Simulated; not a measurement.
# Sb2Eu2MnF2, r2SCAN: a self-consistent calculation at fixed positions

Program: an electronic-structure code (development build), plane waves with its own PAW datasets. The cell is a crystal's, with a point defect. It was generated, and needn't be a real material.

## Input

Lengths are in Å, energies in eV and positions fractional. Keys for the starting density, mixing and convergence are left out.

```yaml
crystal:
  lattice:
    - [4.120736, -0.083831, -0.16089]
    - [-0.083831, 4.205822, 0.043242]
    - [-0.352059, 0.094621, 9.287398]
  atoms:
    - { symbol: Sb, position: [0.992711, 0.481067, 0.309875] }
    - { symbol: Sb, position: [0.496108, 0.009229, 0.689113] }
    - { symbol: Eu, position: [0.50978, 0.993775, 0.152184] }
    - { symbol: Eu, position: [0.990694, 0.489786, 0.869294] }
    - { symbol: Mn, position: [0.501424, 0.494104, 0.495416] }
    - { symbol: F, position: [0.504373, 0.465293, 0.99467] }
    - { symbol: F, position: [0.963845, 0.010712, 0.990124] }
kpoints:
  mp_grid: { grid: [5, 4, 2], shift: [0.5, 0.0, 0.0] }
magnetization:
  spin_polarized: false
scf:
  occupations: { method: gaussian, width: 0.0121 }
  lower_state_search: standard
hamiltonian:
  pseudopotentials: { kind: paw }
  xc: r2scan
total_charge: 1
basis:
  ecutwfc: 500
```

## Result

- Free energy: -36083.1378 eV per cell, -5154.7340 eV per atom (its zero depends on the PAW datasets)
- Energy extrapolated to zero smearing: -36083.1371 eV per cell
- Valence electrons: 92
- k-points at the start of the run: 22
- Spin: not polarised

Electrons near each atom are the smooth valence density's integral over a sphere (radii in Å: Sb 1.40, Eu 1.40, Mn 1.40, F 0.96). The spheres may overlap, only waves up to 11 Å⁻¹ are summed, and the values aren't ionic charges.

| Atom | Electrons |
|---|---|
| Sb 1 | 13.16 |
| Sb 2 | 13.06 |
| Eu 3 | 14.57 |
| Eu 4 | 14.60 |
| Mn 5 | 14.04 |
| F 6 | 6.75 |
| F 7 | 6.75 |

Long-wave Fourier components of the smooth valence density, as its integral over the cell times exp(-iG·r), in electrons:

| h k l | d, Å | Re | Im |
|---|---|---|---|
| 0 0 1 | 9.265 | 8.54 | -1.14 |
| 0 0 2 | 4.633 | 2.89 | 2.57 |
| 0 1 0 | 4.203 | -11.9 | -4.54 |
| 1 0 0 | 4.109 | -12.1 | 3.39 |
| 1 0 -1 | 3.867 | 12.2 | 3.76 |
| 0 1 1 | 3.854 | 10.9 | 1.58 |
| 0 1 -1 | 3.801 | 10.1 | -3.23 |
| 1 0 1 | 3.655 | 13.2 | 0.77 |
| 1 0 -2 | 3.198 | -7.67 | -31.1 |
| 0 1 2 | 3.141 | -11.5 | -33.2 |
| 0 0 3 | 3.088 | -0.23 | 4.39 |
| 0 1 -2 | 3.085 | -14.4 | 30.9 |
| 1 -1 0 | 2.997 | -15.8 | 0.72 |
| 1 0 2 | 2.964 | -8.50 | 31.2 |

This state isn't known to be the ground state.
